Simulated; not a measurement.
# Au3Al3La3, PBE: a self-consistent calculation at fixed positions

Program: an electronic-structure code (development build), plane waves with its own PAW datasets. The cell is a known structure type with other elements put in, at an estimated volume. It was generated, and needn't be a real material.

## Input

Lengths are in Å, energies in eV and positions fractional. Keys for the starting density, mixing and convergence are left out.

```yaml
crystal:
  lattice:
    - [7.310033, 0.0, 0.0]
    - [-3.655016, 6.330676, 0.0]
    - [0.0, 0.0, 4.082152]
  atoms:
    - { symbol: Au, position: [0.0, 0.0, 0.5] }
    - { symbol: Al, position: [0.245, 0.0, 0.0] }
    - { symbol: Al, position: [0.755, 0.755, 0.0] }
    - { symbol: Al, position: [0.0, 0.245, 0.0] }
    - { symbol: Au, position: [0.3333, 0.6667, 0.0] }
    - { symbol: Au, position: [0.6667, 0.3333, 0.0] }
    - { symbol: La, position: [0.585, 0.0, 0.5] }
    - { symbol: La, position: [0.415, 0.415, 0.5] }
    - { symbol: La, position: [0.0, 0.585, 0.5] }
kpoints:
  mp_grid: { grid: [3, 3, 5], shift: [0.0, 0.0, 0.5] }
magnetization:
  spin_polarized: false
scf:
  occupations: { method: fermi_dirac, width: 0.0242 }
  lower_state_search: "off"
hamiltonian:
  pseudopotentials: { kind: paw }
  xc: pbe
basis:
  ecutwfc: 420
```

## Result

- Free energy: -59816.5513 eV per cell, -6646.2835 eV per atom (its zero depends on the PAW datasets)
- Energy extrapolated to zero smearing: -59816.5443 eV per cell
- Valence electrons: 99
- k-points at the start of the run: 12
- Spin: not polarised

Electrons near each atom are the smooth valence density's integral over a sphere (radii in Å: Au 1.40, Al 1.40, La 1.40). The spheres may overlap, only waves up to 11 Å⁻¹ are summed, and the values aren't ionic charges.

| Atom | Electrons |
|---|---|
| Au 1 | 18.07 |
| Al 2 | 2.13 |
| Al 3 | 2.13 |
| Al 4 | 2.13 |
| Au 5 | 18.08 |
| Au 6 | 18.08 |
| La 7 | 8.36 |
| La 8 | 8.36 |
| La 9 | 8.36 |

Long-wave Fourier components of the smooth valence density, as the integral over the cell of the density times exp(-iG·r), in electrons:

| h k l | d, Å | Re | Im |
|---|---|---|---|
| 0 1 0 | 6.331 | -3.89 | 0.00 |
| 1 0 0 | 6.331 | -3.89 | 0.00 |
| 1 -1 0 | 6.331 | -3.90 | 0.00 |
| 0 0 1 | 4.082 | -0.08 | 0.00 |
| 1 1 0 | 3.655 | 33.1 | 8.30 |
| 1 -2 0 | 3.655 | 33.1 | 8.30 |
| 2 -1 0 | 3.655 | 33.1 | -8.30 |
| 0 1 1 | 3.431 | -21.7 | 0.00 |
| 0 1 -1 | 3.431 | -21.7 | 0.00 |
| 1 0 1 | 3.431 | -21.7 | 0.00 |
| 1 0 -1 | 3.431 | -21.7 | 0.00 |
| 1 -1 1 | 3.431 | -21.7 | 0.00 |
| 1 -1 -1 | 3.431 | -21.7 | 0.00 |
| 0 2 0 | 3.165 | 7.91 | 0.00 |

This state isn't known to be the ground state.
